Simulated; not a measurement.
# Pb2Tl4HfZrS8, LDA: a self-consistent calculation at fixed positions

Program: an electronic-structure code (development build), plane waves with its own PAW datasets. The cell is a crystal's, with a point defect. It was generated, and needn't be a real material.

## Input

Lengths are in Å, energies in eV and positions fractional. Keys for the starting density, mixing and convergence are left out.

```yaml
crystal:
  lattice:
    - [0.085925, 7.917299, 0.045177]
    - [7.667006, -3.877814, 0.233072]
    - [1.992284, -0.011988, -6.021717]
  atoms:
    - { symbol: Pb, position: [0.593281, 0.004354, 0.803156] }
    - { symbol: Pb, position: [0.343986, 0.003762, 0.199226] }
    - { symbol: Tl, position: [0.636755, 0.507686, 0.780919] }
    - { symbol: Tl, position: [0.140104, 0.544163, 0.747457] }
    - { symbol: Tl, position: [0.366598, 0.478871, 0.21008] }
    - { symbol: Tl, position: [0.860011, 0.444586, 0.294474] }
    - { symbol: Hf, position: [0.150277, 0.018322, 0.680495] }
    - { symbol: Zr, position: [0.889998, 0.023629, 0.255575] }
    - { symbol: S, position: [0.194696, 0.194665, 0.974663] }
    - { symbol: S, position: [0.018499, 0.844345, 0.456078] }
    - { symbol: S, position: [0.765963, 0.795639, 0.994923] }
    - { symbol: S, position: [0.990873, 0.215178, 0.526908] }
    - { symbol: S, position: [0.415677, 0.274342, 0.552968] }
    - { symbol: S, position: [0.25347, 0.826272, 0.968582] }
    - { symbol: S, position: [0.538466, 0.836283, 0.418319] }
    - { symbol: S, position: [0.739106, 0.194001, 0.006386] }
kpoints:
  mp_grid: { grid: [3, 3, 3], shift: [0.0, 0.5, 0.0] }
magnetization:
  spin_polarized: false
scf:
  occupations: { method: fermi_dirac, width: 0.0533 }
  lower_state_search: "off"
hamiltonian:
  pseudopotentials: { kind: paw }
  xc: lda
basis:
  ecutwfc: 420
```

## Result

- Free energy: -94309.4837 eV per cell, -5894.3427 eV per atom (its zero depends on the PAW datasets)
- Energy extrapolated to zero smearing: -94309.4831 eV per cell
- Valence electrons: 166
- k-points at the start of the run: 14
- Spin: not polarised

Electrons near each atom are the smooth valence density's integral over a sphere (radii in Å: Pb 1.40, Tl 1.40, Hf 1.40, Zr 1.40, S 1.32). The spheres may overlap, only waves up to 11 Å⁻¹ are summed, and the values aren't ionic charges.

| Atom | Electrons |
|---|---|
| Pb 1 | 12.27 |
| Pb 2 | 12.32 |
| Tl 3 | 11.22 |
| Tl 4 | 11.18 |
| Tl 5 | 11.27 |
| Tl 6 | 11.20 |
| Hf 7 | 24.42 |
| Zr 8 | 10.18 |
| S 9 | 5.42 |
| S 10 | 5.69 |
| S 11 | 5.23 |
| S 12 | 5.38 |
| S 13 | 5.54 |
| S 14 | 5.63 |
| S 15 | 5.26 |
| S 16 | 5.55 |

Long-wave Fourier components of the smooth valence density, as its integral over the cell times exp(-iG·r), in electrons:

| h k l | d, Å | Re | Im |
|---|---|---|---|
| 0 1 0 | 7.399 | 27.7 | -8.26 |
| 1 0 0 | 7.049 | 6.90 | -17.3 |
| 1 -1 0 | 6.912 | 9.06 | -12.2 |
| 0 0 1 | 6.084 | -0.03 | 12.0 |
| 0 1 1 | 5.528 | -4.85 | 12.0 |
| 1 -1 -1 | 4.925 | -20.9 | 1.06 |
| 1 0 1 | 4.921 | -4.05 | 9.00 |
| 1 0 -1 | 4.344 | -24.3 | 2.50 |
| 1 -1 1 | 4.277 | 2.85 | 11.1 |
| 1 1 0 | 4.231 | 6.94 | -17.5 |
| 0 1 -1 | 4.158 | -0.99 | -6.07 |
| 1 -2 0 | 4.143 | 7.25 | -6.97 |
| 2 -1 0 | 3.958 | -8.14 | -14.4 |
| 1 1 1 | 3.938 | 0.16 | 8.35 |

This state isn't known to be the ground state.
